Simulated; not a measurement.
# Si2LuOs2, a composed functional: a self-consistent calculation at fixed positions

Program: an electronic-structure code (development build), plane waves with its own PAW datasets. The cell is a known structure type with other elements put in, at an estimated volume. It was generated, and needn't be a real material.

## Input

Lengths are in Å, energies in eV and positions fractional. Keys for the starting density, mixing and convergence are left out.

```yaml
crystal:
  lattice:
    - [0.0, 4.049874, 0.0]
    - [4.049874, 0.0, 0.0]
    - [2.024937, 2.024937, -4.914348]
  atoms:
    - { symbol: Si, position: [0.37, 0.37, 0.26] }
    - { symbol: Si, position: [0.63, 0.63, 0.74] }
    - { symbol: Lu, position: [0.0, 0.0, 0.0] }
    - { symbol: Os, position: [0.75, 0.25, 0.5] }
    - { symbol: Os, position: [0.25, 0.75, 0.5] }
kpoints:
  mp_grid: { grid: [5, 5, 4], shift: [0.0, 0.0, 0.5] }
magnetization:
  spin_polarized: false
scf:
  occupations: { method: fermi_dirac }
  lower_state_search: "off"
hamiltonian:
  pseudopotentials: { kind: paw }
  xc: { exchange: { pbe: 0.84, rpbe: 0.16 }, correlation: pbesol }
basis:
  ecutwfc: 420
```

## Result

- Free energy: -38831.7159 eV per cell, -7766.3432 eV per atom (its zero depends on the PAW datasets)
- Energy extrapolated to zero smearing: -38831.6692 eV per cell
- Valence electrons: 65
- k-points at the start of the run: 30
- Spin: not polarised

Electrons near each atom are the smooth valence density's integral over a sphere (radii in Å: Si 1.40, Lu 1.40, Os 1.40). The spheres may overlap, only waves up to 11 Å⁻¹ are summed, and the values aren't ionic charges.

| Atom | Electrons |
|---|---|
| Si 1 | 4.32 |
| Si 2 | 4.32 |
| Lu 3 | 22.83 |
| Os 4 | 15.32 |
| Os 5 | 15.32 |

Long-wave Fourier components of the smooth valence density, as its integral over the cell times exp(-iG·r), in electrons:

| h k l | d, Å | Re | Im |
|---|---|---|---|
| 0 0 1 | 4.914 | -4.88 | 0.00 |
| 0 1 0 | 3.744 | 16.8 | 0.00 |
| 0 1 1 | 3.744 | 16.8 | 0.00 |
| 1 0 0 | 3.744 | 16.8 | 0.00 |
| 1 0 1 | 3.744 | 16.8 | 0.00 |
| 1 1 1 | 2.864 | 1.24 | 0.00 |
| 1 -1 0 | 2.864 | 1.23 | 0.00 |
| 0 1 2 | 2.547 | 16.4 | 0.00 |
| 0 1 -1 | 2.547 | 16.4 | 0.00 |
| 1 0 2 | 2.547 | 16.4 | 0.00 |
| 1 0 -1 | 2.547 | 16.4 | 0.00 |
| 1 1 0 | 2.474 | 29.4 | 0.00 |
| 1 1 2 | 2.474 | 29.4 | 0.00 |
| 1 -1 1 | 2.474 | 29.4 | 0.00 |

This state isn't known to be the ground state.
